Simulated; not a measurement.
# PrS2Rb, a composed functional: a self-consistent calculation at fixed positions

Program: an electronic-structure code (development build), plane waves with its own PAW datasets. The cell is strained, with displaced atoms. It was generated, and needn't be a real material.

## Input

Lengths are in Å, energies in eV and positions fractional. Keys for the starting density, mixing and convergence are left out.

```yaml
crystal:
  lattice:
    - [4.369341, -0.04117, -0.055985]
    - [-2.220325, 3.533328, 0.063361]
    - [-2.297787, 1.265344, 7.248048]
  atoms:
    - { symbol: Pr, position: [0.486798, 0.425202, 0.578764] }
    - { symbol: S, position: [0.296153, 0.797455, 0.759849] }
    - { symbol: S, position: [0.719574, 0.206452, 0.286729] }
    - { symbol: Rb, position: [0.941344, 0.985435, 0.966095] }
kpoints:
  mp_grid: { grid: [5, 5, 3], shift: [0.0, 0.5, 0.5] }
magnetization:
  spin_polarized: false
scf:
  occupations: { method: fermi_dirac }
  lower_state_search: "off"
hamiltonian:
  pseudopotentials: { kind: paw }
  xc:
    exchange: { pbe: { weight: 1.0, kappa: 0.46, mu: 0.1688 } }
    correlation: { pbe: { weight: 1.0, beta: 0.0626 } }
basis:
  ecutwfc: 420
```

## Result

- Free energy: -11889.9379 eV per cell, -2972.4845 eV per atom (its zero depends on the PAW datasets)
- Energy extrapolated to zero smearing: -11889.6917 eV per cell
- Valence electrons: 34
- k-points at the start of the run: 38
- Spin: not polarised

Electrons near each atom are the smooth valence density's integral over a sphere (radii in Å: Pr 1.40, S 1.32, Rb 1.40). The spheres may overlap, only waves up to 11 Å⁻¹ are summed, and the values aren't ionic charges.

| Atom | Electrons |
|---|---|
| Pr 1 | 10.47 |
| S 2 | 5.61 |
| S 3 | 5.12 |
| Rb 4 | 7.60 |

Long-wave Fourier components of the smooth valence density, as its integral over the cell times exp(-iG·r), in electrons:

| h k l | d, Å | Re | Im |
|---|---|---|---|
| 0 0 1 | 7.205 | -3.03 | 6.74 |
| 1 -1 -1 | 3.707 | -1.61 | -0.36 |
| 1 0 0 | 3.618 | -3.88 | 1.28 |
| 0 0 2 | 3.603 | 1.83 | -1.80 |
| 1 -1 0 | 3.499 | 4.32 | -0.97 |
| 1 0 -1 | 3.494 | 4.22 | 3.88 |
| 0 1 0 | 3.455 | 0.94 | -2.55 |
| 0 1 1 | 3.360 | 4.87 | 2.33 |
| 1 -1 -2 | 3.125 | 14.8 | 4.19 |
| 1 0 1 | 3.023 | 14.0 | -1.12 |
| 0 1 -1 | 2.918 | 11.6 | 4.45 |
| 1 0 -2 | 2.818 | 3.27 | -4.22 |
| 1 -1 1 | 2.783 | 0.79 | 5.46 |
| 0 1 2 | 2.753 | -1.60 | 4.38 |

This state isn't known to be the ground state.
